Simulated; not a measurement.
# Cu2, a composed functional +U: a self-consistent calculation at fixed positions

Program: an electronic-structure code (development build), plane waves with its own PAW datasets. The system is an isolated atom, molecule or cluster in a periodic box.

## Input

Lengths are in Å, energies in eV and positions fractional. Keys for the starting density, mixing and convergence are left out.

```yaml
crystal:
  lattice:
    - [11.534362, 0.0, 0.0]
    - [0.0, 10.654151, 0.0]
    - [0.0, 0.0, 10.210158]
  atoms:
    - { symbol: Cu, position: [0.975212, 0.223375, 0.087554] }
    - { symbol: Cu, position: [0.069839, 0.051839, 0.170049] }
kpoints:
  mp_grid: { grid: [1, 1, 1], shift: [0.0, 0.0, 0.0] }
magnetization:
  spin_polarized: false
scf:
  occupations: { method: gaussian, width: 0.0356 }
  lower_state_search: "off"
hamiltonian:
  pseudopotentials: { kind: paw }
  xc: { exchange: { pbe: 0.4, rpw86: 0.6 }, correlation: pbe }
  hubbard:
    projectors: all-electron-ortho-atomic
    sites: [{ species: Cu, l: d, u_eff: 4.69 }]
basis:
  ecutwfc: 420
```

## Result

- Free energy: -13279.7878 eV per cell, -6639.8939 eV per atom (its zero depends on the PAW datasets)
- Energy extrapolated to zero smearing: -13279.7878 eV per cell
- Valence electrons: 38
- k-points at the start of the run: 1
- Spin: not polarised

Electrons near each atom are the smooth valence density's integral over a sphere (radii in Å: Cu 1.40). The spheres may overlap, only waves up to 11 Å⁻¹ are summed, and the values aren't ionic charges.

| Atom | Electrons |
|---|---|
| Cu 1 | 18.09 |
| Cu 2 | 18.09 |

Eigenvalues of the Hubbard occupation matrices (for one spin):

- Cu 1 3d: 0.99 1.00 1.00 1.00 1.00
- Cu 2 3d: 0.99 1.00 1.00 1.00 1.00

Long-wave Fourier components of the smooth valence density, as its integral over the cell times exp(-iG·r), in electrons:

| h k l | d, Å | Re | Im |
|---|---|---|---|
| 1 0 0 | 11.534 | 35.2 | -5.02 |
| 0 1 0 | 10.654 | 20.7 | -24.3 |
| 0 0 1 | 10.210 | 24.7 | -25.9 |
| 1 1 0 | 7.826 | 18.8 | -29.8 |
| 1 -1 0 | 7.826 | 18.4 | 16.2 |
| 1 0 1 | 7.645 | 17.9 | -25.1 |
| 1 0 -1 | 7.645 | 28.4 | 22.4 |
| 0 1 1 | 7.372 | -3.57 | -34.5 |
| 0 1 -1 | 7.372 | 25.3 | -1.40 |
| 1 1 1 | 6.212 | -8.55 | -34.3 |
| 1 1 -1 | 6.212 | 30.5 | -6.07 |
| 1 -1 1 | 6.212 | 16.4 | -1.42 |
| 1 -1 -1 | 6.212 | 1.14 | 29.7 |
| 2 0 0 | 5.767 | 27.9 | -8.11 |

This state isn't known to be the ground state.
